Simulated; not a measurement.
# Ti2O6Ba2, r2SCAN: a self-consistent calculation at fixed positions

Program: an electronic-structure code (development build), plane waves with its own PAW datasets. The cell matches entry 1525437 of the Crystallography Open Database, at 0.983 times its volume per atom.

## Input

Lengths are in Å, energies in eV and positions fractional. Keys for the starting density, mixing and convergence are left out.

```yaml
crystal:
  lattice:
    - [3.96881813, 3.96881813, 0.0]
    - [3.96881813, -3.96881813, 0.0]
    - [0.0, 0.0, 4.00212777]
  atoms:
    - { symbol: Ti, position: [0.0, 0.5, 0.51] }
    - { symbol: Ti, position: [0.5, 0.0, 0.51] }
    - { symbol: O, position: [0.25, 0.25, 0.479] }
    - { symbol: O, position: [0.75, 0.75, 0.479] }
    - { symbol: O, position: [0.25, 0.75, 0.479] }
    - { symbol: O, position: [0.75, 0.25, 0.479] }
    - { symbol: O, position: [0.0, 0.5, 0.978] }
    - { symbol: O, position: [0.5, 0.0, 0.978] }
    - { symbol: Ba, position: [0.0, 0.0, 0.0] }
    - { symbol: Ba, position: [0.5, 0.5, 0.0] }
kpoints:
  mp_grid: { grid: [3, 3, 5], shift: [0.0, 0.0, 0.0] }
magnetization:
  spin_polarized: true
scf:
  occupations: { method: gaussian, width: 0.1698 }
hamiltonian:
  pseudopotentials: { kind: paw }
  xc: r2scan
basis:
  ecutwfc: 500
```

## Result

- Free energy: -20367.5896 eV per cell, -2036.7590 eV per atom (its zero depends on the PAW datasets)
- Energy extrapolated to zero smearing: -20367.5896 eV per cell
- Valence electrons: 80
- k-points at the start of the run: 9
- Spin: collinear, with every site's spin moment under 0.01 μB

Electrons near each atom are the smooth valence density's integral over a sphere (radii in Å: Ti 1.40, O 0.95, Ba 1.40). The spheres may overlap, only waves up to 11 Å⁻¹ are summed, and the values aren't ionic charges.

| Atom | Electrons |
|---|---|
| Ti 1 | 11.79 |
| Ti 2 | 11.79 |
| O 3 | 5.76 |
| O 4 | 5.76 |
| O 5 | 5.76 |
| O 6 | 5.76 |
| O 7 | 5.76 |
| O 8 | 5.76 |
| Ba 9 | 7.45 |
| Ba 10 | 7.45 |

Long-wave Fourier components of the smooth valence density, as its integral over the cell times exp(-iG·r), in electrons:

| h k l | d, Å | Re | Im |
|---|---|---|---|
| 0 0 1 | 4.002 | -17.0 | -0.18 |
| 1 1 0 | 3.969 | -17.0 | 0.00 |
| 1 -1 0 | 3.969 | -17.0 | 0.00 |
| 1 1 1 | 2.818 | 11.0 | -2.10 |
| 1 1 -1 | 2.818 | 11.0 | 2.10 |
| 1 -1 1 | 2.818 | 11.0 | -2.10 |
| 1 -1 -1 | 2.818 | 11.0 | 2.10 |
| 2 0 0 | 2.806 | 10.8 | 0.00 |
| 0 2 0 | 2.806 | 10.8 | 0.00 |
| 0 2 1 | 2.298 | 13.9 | 3.67 |
| 0 2 -1 | 2.298 | 13.9 | -3.67 |
| 2 0 1 | 2.298 | 13.9 | 3.67 |
| 2 0 -1 | 2.298 | 13.9 | -3.67 |
| 0 0 2 | 2.001 | 29.0 | 3.74 |

This state isn't known to be the ground state.
